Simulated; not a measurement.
# Ba2, a composed functional: a self-consistent calculation at fixed positions

Program: an electronic-structure code (development build), plane waves with its own PAW datasets. The cell is a known structure type with other elements put in, then strained and with its atoms displaced. It was generated, and needn't be a real material.

## Input

Lengths are in Å, energies in eV and positions fractional. Keys for the starting density, mixing and convergence are left out.

```yaml
crystal:
  lattice:
    - [2.090987, 3.571868, 0.030826]
    - [-2.001373, 3.52013, -0.027453]
    - [0.091769, 0.003067, 6.63748]
  atoms:
    - { symbol: Ba, position: [0.371225, 0.30369, 0.242972] }
    - { symbol: Ba, position: [0.655438, 0.658903, 0.732538] }
kpoints:
  mp_grid: { grid: [5, 5, 3], shift: [0.0, 0.5, 0.5] }
magnetization:
  spin_polarized: false
scf:
  occupations: { method: methfessel_paxton, width: 0.0703 }
  lower_state_search: "off"
hamiltonian:
  pseudopotentials: { kind: paw }
  xc: { exchange: rpw86, correlation: pbe }
basis:
  ecutwfc: 420
```

## Result

- Free energy: -12010.5137 eV per cell, -6005.2569 eV per atom (its zero depends on the PAW datasets)
- Energy extrapolated to zero smearing: -12010.5137 eV per cell
- Valence electrons: 20
- k-points at the start of the run: 38
- Spin: not polarised

Electrons near each atom are the smooth valence density's integral over a sphere (radii in Å: Ba 1.40). The spheres may overlap, only waves up to 11 Å⁻¹ are summed, and the values aren't ionic charges.

| Atom | Electrons |
|---|---|
| Ba 1 | 7.39 |
| Ba 2 | 7.38 |

Long-wave Fourier components of the smooth valence density, as its integral over the cell times exp(-iG·r), in electrons:

| h k l | d, Å | Re | Im |
|---|---|---|---|
| 0 0 1 | 6.636 | -0.51 | -0.04 |
| 1 0 0 | 3.582 | -5.50 | 0.46 |
| 1 1 0 | 3.545 | -3.66 | -0.12 |
| 0 1 0 | 3.505 | -3.70 | -0.44 |
| 0 0 2 | 3.318 | -7.83 | -1.21 |
| 1 0 1 | 3.185 | -5.71 | 0.04 |
| 0 1 -1 | 3.130 | 6.62 | 0.27 |
| 1 1 1 | 3.127 | 6.63 | 0.74 |
| 1 1 -1 | 3.126 | -6.49 | 0.28 |
| 1 0 -1 | 3.120 | 5.72 | -0.93 |
| 0 1 1 | 3.069 | -6.11 | -1.20 |
| 1 0 2 | 2.465 | 3.04 | 0.21 |
| 0 1 -2 | 2.439 | 1.64 | -0.06 |
| 1 1 2 | 2.423 | 1.52 | 0.29 |

This state isn't known to be the ground state.
